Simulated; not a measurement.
# Cu3PrO6Ba2, r2SCAN: a self-consistent calculation at fixed positions

Program: an electronic-structure code (development build), plane waves with its own PAW datasets. The cell is a crystal's, with a point defect. It was generated, and needn't be a real material.

## Input

Lengths are in Å, energies in eV and positions fractional. Keys for the starting density, mixing and convergence are left out.

```yaml
crystal:
  lattice:
    - [3.848436, -0.033312, 0.024842]
    - [-0.033312, 3.756133, -0.055994]
    - [0.075076, -0.169219, 11.514621]
  atoms:
    - { symbol: Cu, position: [0.002617, 0.970932, 0.357675] }
    - { symbol: Cu, position: [0.016658, 0.967829, 0.659534] }
    - { symbol: Pr, position: [0.513939, 0.472471, 0.521455] }
    - { symbol: O, position: [0.979733, 0.533426, 0.375463] }
    - { symbol: O, position: [0.020902, 0.512837, 0.597716] }
    - { symbol: O, position: [0.995061, 0.007961, 0.164076] }
    - { symbol: O, position: [0.923684, 0.996747, 0.825445] }
    - { symbol: O, position: [0.513638, 0.028808, 0.375017] }
    - { symbol: O, position: [0.501117, 0.993037, 0.646398] }
    - { symbol: Ba, position: [0.530587, 0.460197, 0.189518] }
    - { symbol: Ba, position: [0.498607, 0.546569, 0.81749] }
    - { symbol: Cu, position: [0.043456, 0.00653, 0.017001] }
kpoints:
  mp_grid: { grid: [5, 5, 2], shift: [0.5, 0.5, 0.0] }
magnetization:
  spin_polarized: false
scf:
  occupations: { method: fermi_dirac }
  lower_state_search: standard
hamiltonian:
  pseudopotentials: { kind: paw }
  xc: r2scan
basis:
  ecutwfc: 500
```

## Result

- Free energy: -42187.7693 eV per cell, -3515.6474 eV per atom (its zero depends on the PAW datasets)
- Energy extrapolated to zero smearing: -42187.6223 eV per cell
- Valence electrons: 126
- k-points at the start of the run: 26
- Spin: not polarised

Electrons near each atom are the smooth valence density's integral over a sphere (radii in Å: Cu 1.40, Pr 1.40, O 0.95, Ba 1.40). The spheres may overlap, only waves up to 11 Å⁻¹ are summed, and the values aren't ionic charges.

| Atom | Electrons |
|---|---|
| Cu 1 | 19.80 |
| Cu 2 | 19.64 |
| Pr 3 | 10.71 |
| O 4 | 5.82 |
| O 5 | 5.86 |
| O 6 | 5.77 |
| O 7 | 5.69 |
| O 8 | 5.72 |
| O 9 | 5.80 |
| Ba 10 | 7.46 |
| Ba 11 | 7.52 |
| Cu 12 | 19.02 |

Long-wave Fourier components of the smooth valence density, as the integral over the cell of the density times exp(-iG·r), in electrons:

| h k l | d, Å | Re | Im |
|---|---|---|---|
| 0 0 1 | 11.510 | -19.1 | 0.59 |
| 0 0 2 | 5.755 | -0.02 | -4.49 |
| 1 0 0 | 3.848 | 39.4 | -1.69 |
| 0 0 3 | 3.837 | 31.9 | -7.85 |
| 0 1 0 | 3.755 | 40.5 | 4.93 |
| 1 0 1 | 3.663 | 4.56 | -5.64 |
| 1 0 -1 | 3.635 | 3.18 | 0.49 |
| 0 1 -1 | 3.601 | 10.2 | -3.20 |
| 0 1 1 | 3.539 | 3.78 | -3.61 |
| 1 0 2 | 3.217 | -2.29 | -6.06 |
| 0 1 -2 | 3.188 | -1.47 | -2.21 |
| 1 0 -2 | 3.180 | 6.82 | -3.48 |
| 0 1 2 | 3.103 | -4.72 | -4.49 |
| 0 0 4 | 2.877 | -24.8 | -4.75 |

This state isn't known to be the ground state. Spin polarisation was switched off, and a magnetic state may lie much lower.
